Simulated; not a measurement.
# Ca6P2F8, PBE: a self-consistent calculation at fixed positions

Program: an electronic-structure code (development build), plane waves with its own PAW datasets. The cell is a known structure type with other elements put in, then strained and with its atoms displaced. It was generated, and needn't be a real material.

## Input

Lengths are in Å, energies in eV and positions fractional. Keys for the starting density, mixing and convergence are left out.

```yaml
crystal:
  lattice:
    - [7.519082, 0.104355, 0.147099]
    - [0.089412, 6.043417, -0.107549]
    - [0.116799, -0.099667, 5.738882]
  atoms:
    - { symbol: Ca, position: [0.255517, 0.344668, 0.994784] }
    - { symbol: Ca, position: [0.235165, 0.690517, 0.470224] }
    - { symbol: Ca, position: [0.740479, 0.321963, 0.975408] }
    - { symbol: Ca, position: [0.729771, 0.713008, 0.483316] }
    - { symbol: Ca, position: [0.48122, 0.835679, 0.021071] }
    - { symbol: Ca, position: [0.974375, 0.132832, 0.494908] }
    - { symbol: P, position: [0.000427, 0.817884, 0.989788] }
    - { symbol: P, position: [0.526792, 0.198685, 0.486585] }
    - { symbol: F, position: [0.209632, 0.712485, 0.920078] }
    - { symbol: F, position: [0.281169, 0.276485, 0.398591] }
    - { symbol: F, position: [0.794195, 0.681559, 0.930906] }
    - { symbol: F, position: [0.714436, 0.327332, 0.397809] }
    - { symbol: F, position: [0.999567, 0.140562, 0.936421] }
    - { symbol: F, position: [0.539513, 0.90245, 0.379214] }
    - { symbol: F, position: [0.484885, 0.169169, 0.854194] }
    - { symbol: F, position: [0.984115, 0.794382, 0.322935] }
kpoints:
  mp_grid: { grid: [3, 3, 3], shift: [0.5, 0.5, 0.0] }
magnetization:
  spin_polarized: false
scf:
  occupations: { method: fermi_dirac }
  lower_state_search: "off"
hamiltonian:
  pseudopotentials: { kind: paw }
  xc: pbe
basis:
  ecutwfc: 420
```

## Result

- Free energy: -18878.4468 eV per cell, -1179.9029 eV per atom (its zero depends on the PAW datasets)
- Energy extrapolated to zero smearing: -18878.2827 eV per cell
- Valence electrons: 126
- k-points at the start of the run: 14
- Spin: not polarised

Electrons near each atom are the smooth valence density's integral over a sphere (radii in Å: Ca 1.40, P 1.39, F 0.96). The spheres may overlap, only waves up to 11 Å⁻¹ are summed, and the values aren't ionic charges.

| Atom | Electrons |
|---|---|
| Ca 1 | 8.62 |
| Ca 2 | 8.54 |
| Ca 3 | 8.60 |
| Ca 4 | 8.85 |
| Ca 5 | 8.65 |
| Ca 6 | 8.55 |
| P 7 | 5.66 |
| P 8 | 5.39 |
| F 9 | 6.83 |
| F 10 | 6.72 |
| F 11 | 6.77 |
| F 12 | 6.83 |
| F 13 | 6.75 |
| F 14 | 6.84 |
| F 15 | 6.77 |
| F 16 | 6.82 |

Long-wave Fourier components of the smooth valence density, as its integral over the cell times exp(-iG·r), in electrons:

| h k l | d, Å | Re | Im |
|---|---|---|---|
| 1 0 0 | 7.512 | -0.28 | 2.67 |
| 0 1 0 | 6.039 | 5.33 | 1.59 |
| 0 0 1 | 5.733 | 3.50 | -6.64 |
| 1 1 0 | 4.776 | -0.48 | 4.08 |
| 1 0 1 | 4.649 | 0.48 | -4.01 |
| 1 -1 0 | 4.640 | -0.63 | -2.38 |
| 1 0 -1 | 4.470 | -0.90 | -4.56 |
| 0 1 -1 | 4.234 | -8.24 | -1.29 |
| 0 1 1 | 4.085 | 1.83 | -3.34 |
| 2 0 0 | 3.756 | -6.01 | -0.94 |
| 1 -1 1 | 3.703 | -2.88 | -2.69 |
| 1 1 -1 | 3.674 | -1.74 | -4.84 |
| 1 1 1 | 3.665 | -0.64 | -0.28 |
| 1 -1 -1 | 3.517 | -5.56 | -0.31 |

This state isn't known to be the ground state.
